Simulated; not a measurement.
# HgAg2I4, a composed functional: a self-consistent calculation at fixed positions

Program: an electronic-structure code (development build), plane waves with its own PAW datasets. The cell matches entry 1509816 of the Crystallography Open Database, at 1.049 times its volume per atom.

## Input

Lengths are in Å, energies in eV and positions fractional. Keys for the starting density, mixing and convergence are left out.

```yaml
crystal:
  lattice:
    - [0.0, 6.419208, 0.0]
    - [6.419208, 0.0, 0.0]
    - [3.209604, 3.209604, -6.4187]
  atoms:
    - { symbol: Hg, position: [0.0, 0.0, 0.0] }
    - { symbol: Ag, position: [0.5, 0.5, 0.0] }
    - { symbol: I, position: [0.37, 0.39, 0.74] }
    - { symbol: I, position: [0.61, 0.11, 0.26] }
    - { symbol: I, position: [0.89, 0.87, 0.74] }
    - { symbol: I, position: [0.13, 0.63, 0.26] }
    - { symbol: Ag, position: [0.75, 0.25, 0.5] }
kpoints:
  mp_grid: { grid: [3, 3, 3], shift: [0.0, 0.0, 0.5] }
magnetization:
  spin_polarized: false
scf:
  occupations: { method: fermi_dirac }
  lower_state_search: "off"
hamiltonian:
  pseudopotentials: { kind: paw }
  xc: { exchange: { slater: 0.44, pbe: 0.56 }, correlation: vwn5 }
basis:
  ecutwfc: 420
```

## Result

- Free energy: -58780.3566 eV per cell, -8397.1938 eV per atom (its zero depends on the PAW datasets)
- Energy extrapolated to zero smearing: -58780.3565 eV per cell
- Valence electrons: 126
- k-points at the start of the run: 6
- Spin: not polarised

Electrons near each atom are the smooth valence density's integral over a sphere (radii in Å: Hg 1.40, Ag 1.40, I 1.40). The spheres may overlap, only waves up to 11 Å⁻¹ are summed, and the values aren't ionic charges.

| Atom | Electrons |
|---|---|
| Hg 1 | 18.55 |
| Ag 2 | 18.01 |
| I 3 | 15.11 |
| I 4 | 15.11 |
| I 5 | 15.11 |
| I 6 | 15.11 |
| Ag 7 | 18.01 |

Long-wave Fourier components of the smooth valence density, as its integral over the cell times exp(-iG·r), in electrons:

| h k l | d, Å | Re | Im |
|---|---|---|---|
| 0 0 1 | 6.419 | 14.0 | 0.00 |
| 0 1 0 | 5.741 | 0.49 | -14.1 |
| 0 1 1 | 5.741 | 0.49 | 14.1 |
| 1 0 0 | 5.741 | 0.49 | 14.1 |
| 1 0 1 | 5.741 | 0.49 | -14.1 |
| 1 1 1 | 4.539 | 15.6 | 0.00 |
| 1 -1 0 | 4.539 | 15.6 | 0.00 |
| 1 1 0 | 3.706 | 43.2 | 47.1 |
| 1 1 2 | 3.706 | 43.2 | -47.1 |
| 1 -1 1 | 3.706 | 43.2 | 47.1 |
| 1 -1 -1 | 3.706 | 43.2 | -47.1 |
| 0 1 2 | 3.561 | -0.02 | -15.9 |
| 0 1 -1 | 3.561 | -0.02 | 15.9 |
| 1 0 2 | 3.561 | -0.02 | 15.9 |

This state isn't known to be the ground state.
